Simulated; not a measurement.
# Cd4Mo2, r2SCAN with spin-orbit coupling: a self-consistent calculation at fixed positions

Program: an electronic-structure code (development build), plane waves with its own PAW datasets. The cell is a known structure type with other elements put in, at an estimated volume. It was generated, and needn't be a real material.

## Input

Lengths are in Å, energies in eV and positions fractional. Keys for the starting density, mixing and convergence are left out.

```yaml
crystal:
  lattice:
    - [0.0, 0.0, 4.327126]
    - [3.038219, 0.0, 0.0]
    - [3.038218, 9.115754, -4.327126]
  atoms:
    - { symbol: Cd, position: [0.353, 0.647, 0.353] }
    - { symbol: Cd, position: [0.353, 0.647, 0.853] }
    - { symbol: Cd, position: [0.647, 0.353, 0.147] }
    - { symbol: Cd, position: [0.647, 0.353, 0.647] }
    - { symbol: Mo, position: [0.0, 0.0, 0.0], spin: 2, spin_axis: [0.28831, 0.86503, -0.41062] }
    - { symbol: Mo, position: [0.0, 0.0, 0.5], spin: 2, spin_axis: [0.28831, 0.86503, -0.41062] }
kpoints:
  mp_grid: { grid: [5, 6, 2], shift: [0.5, 0.0, 0.5] }
magnetization:
  noncollinear: true
  spin_orbit: true
scf:
  occupations: { method: fermi_dirac }
hamiltonian:
  pseudopotentials: { kind: paw_fr }
  xc: r2scan
basis:
  ecutwfc: 500
```

## Result

- Free energy: -42960.0036 eV per cell, -7160.0006 eV per atom (its zero depends on the PAW datasets)
- Energy extrapolated to zero smearing: -42959.9404 eV per cell
- Valence electrons: 108
- k-points at the start of the run: 30
- Spin: spinor wavefunctions
- Total spin moment of the cell: about (1.0, 2.9, -1.4) μB

Electrons near each atom are the smooth valence density's integral over a sphere (radii in Å: Cd 1.40, Mo 1.40). The spheres may overlap, only waves up to 11 Å⁻¹ are summed, and the values aren't ionic charges. The spin moments are the program's own, under a smooth weight round each atom that overlaps its neighbours', so an atom can show some of a neighbour's spin and they needn't add up to the total.

| Atom | Electrons | Spin moment (x, y, z), μB |
|---|---|---|
| Cd 1 | 18.86 | 0.01, 0.02, -0.01 |
| Cd 2 | 18.86 | 0.01, 0.02, -0.01 |
| Cd 3 | 18.86 | 0.01, 0.02, -0.01 |
| Cd 4 | 18.86 | 0.01, 0.02, -0.01 |
| Mo 5 | 12.39 | 0.33, 1.00, -0.47 |
| Mo 6 | 12.39 | 0.33, 1.00, -0.47 |

Long-wave Fourier components of the smooth valence density, as its integral over the cell times exp(-iG·r), in electrons:

| h k l | d, Å | Re | Im |
|---|---|---|---|
| 0 0 2 | 4.558 | 3.20 | 0.00 |
| 1 0 0 | 3.909 | -18.3 | 0.00 |
| 1 0 -2 | 3.909 | -18.3 | 0.00 |
| 0 1 0 | 2.882 | -17.0 | 0.00 |
| 0 1 2 | 2.882 | -17.0 | 0.00 |
| 1 0 2 | 2.487 | 55.6 | 0.00 |
| 1 0 -4 | 2.487 | 55.6 | 0.00 |
| 1 1 0 | 2.486 | 58.5 | 0.00 |
| 1 -1 -2 | 2.486 | 58.5 | 0.00 |
| 0 0 4 | 2.279 | -25.5 | 0.00 |
| 1 1 -2 | 2.183 | -0.99 | 0.00 |
| 1 -1 0 | 2.183 | -0.99 | 0.00 |
| 1 1 2 | 2.183 | -0.99 | 0.00 |
| 1 -1 -4 | 2.183 | -0.99 | 0.00 |

This state isn't known to be the ground state.
